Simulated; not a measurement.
# Cs2PtCl6, PBE: a self-consistent calculation at fixed positions

Program: an electronic-structure code (development build), plane waves with its own PAW datasets. The cell is strained, with displaced atoms. It was generated, and needn't be a real material.

## Input

Lengths are in Å, energies in eV and positions fractional. Keys for the starting density, mixing and convergence are left out.

```yaml
crystal:
  lattice:
    - [-0.010912, 5.060754, 5.016967]
    - [5.344763, -0.152883, 5.158937]
    - [5.060877, 4.918839, 0.131003]
  atoms:
    - { symbol: Cs, position: [0.289915, 0.220161, 0.261522] }
    - { symbol: Cs, position: [0.768747, 0.776242, 0.72723] }
    - { symbol: Pt, position: [0.009633, 0.991464, 0.970905] }
    - { symbol: Cl, position: [0.763762, 0.225666, 0.273436] }
    - { symbol: Cl, position: [0.28256, 0.72685, 0.251615] }
    - { symbol: Cl, position: [0.245275, 0.736857, 0.765789] }
    - { symbol: Cl, position: [0.755456, 0.273898, 0.726699] }
    - { symbol: Cl, position: [0.194826, 0.228825, 0.746524] }
    - { symbol: Cl, position: [0.752065, 0.763675, 0.251278] }
kpoints:
  mp_grid: { grid: [3, 3, 3], shift: [0.0, 0.5, 0.5] }
magnetization:
  spin_polarized: false
scf:
  occupations: { method: gaussian, width: 0.0917 }
  lower_state_search: "off"
hamiltonian:
  pseudopotentials: { kind: paw }
  xc: pbe
basis:
  ecutwfc: 420
```

## Result

- Free energy: -30350.7331 eV per cell, -3372.3037 eV per atom (its zero depends on the PAW datasets)
- Energy extrapolated to zero smearing: -30350.7330 eV per cell
- Valence electrons: 78
- k-points at the start of the run: 14
- Spin: not polarised

Electrons near each atom are the smooth valence density's integral over a sphere (radii in Å: Cs 1.40, Pt 1.40, Cl 1.28). The spheres may overlap, only waves up to 11 Å⁻¹ are summed, and the values aren't ionic charges.

| Atom | Electrons |
|---|---|
| Cs 1 | 6.70 |
| Cs 2 | 6.70 |
| Pt 3 | 16.83 |
| Cl 4 | 6.09 |
| Cl 5 | 6.07 |
| Cl 6 | 6.15 |
| Cl 7 | 6.09 |
| Cl 8 | 6.40 |
| Cl 9 | 6.19 |

Long-wave Fourier components of the smooth valence density, as the integral over the cell of the density times exp(-iG·r), in electrons:

| h k l | d, Å | Re | Im |
|---|---|---|---|
| 0 1 0 | 6.103 | 17.9 | 0.97 |
| 1 0 0 | 5.884 | 16.3 | -0.26 |
| 1 1 1 | 5.870 | 17.9 | 3.35 |
| 0 0 1 | 5.673 | 12.3 | 2.52 |
| 0 1 1 | 5.196 | 13.4 | 4.07 |
| 1 0 1 | 5.060 | 13.7 | 4.29 |
| 1 1 0 | 5.017 | 14.5 | -0.46 |
| 1 -1 0 | 3.734 | 12.0 | 0.52 |
| 1 2 1 | 3.709 | 12.4 | -1.22 |
| 2 1 1 | 3.563 | 12.7 | -2.89 |
| 0 1 -1 | 3.563 | 11.1 | 0.68 |
| 1 1 2 | 3.526 | 10.2 | 6.34 |
| 1 0 -1 | 3.517 | 10.9 | -8.37 |
| 0 2 1 | 3.216 | 9.05 | 3.08 |

This state isn't known to be the ground state.
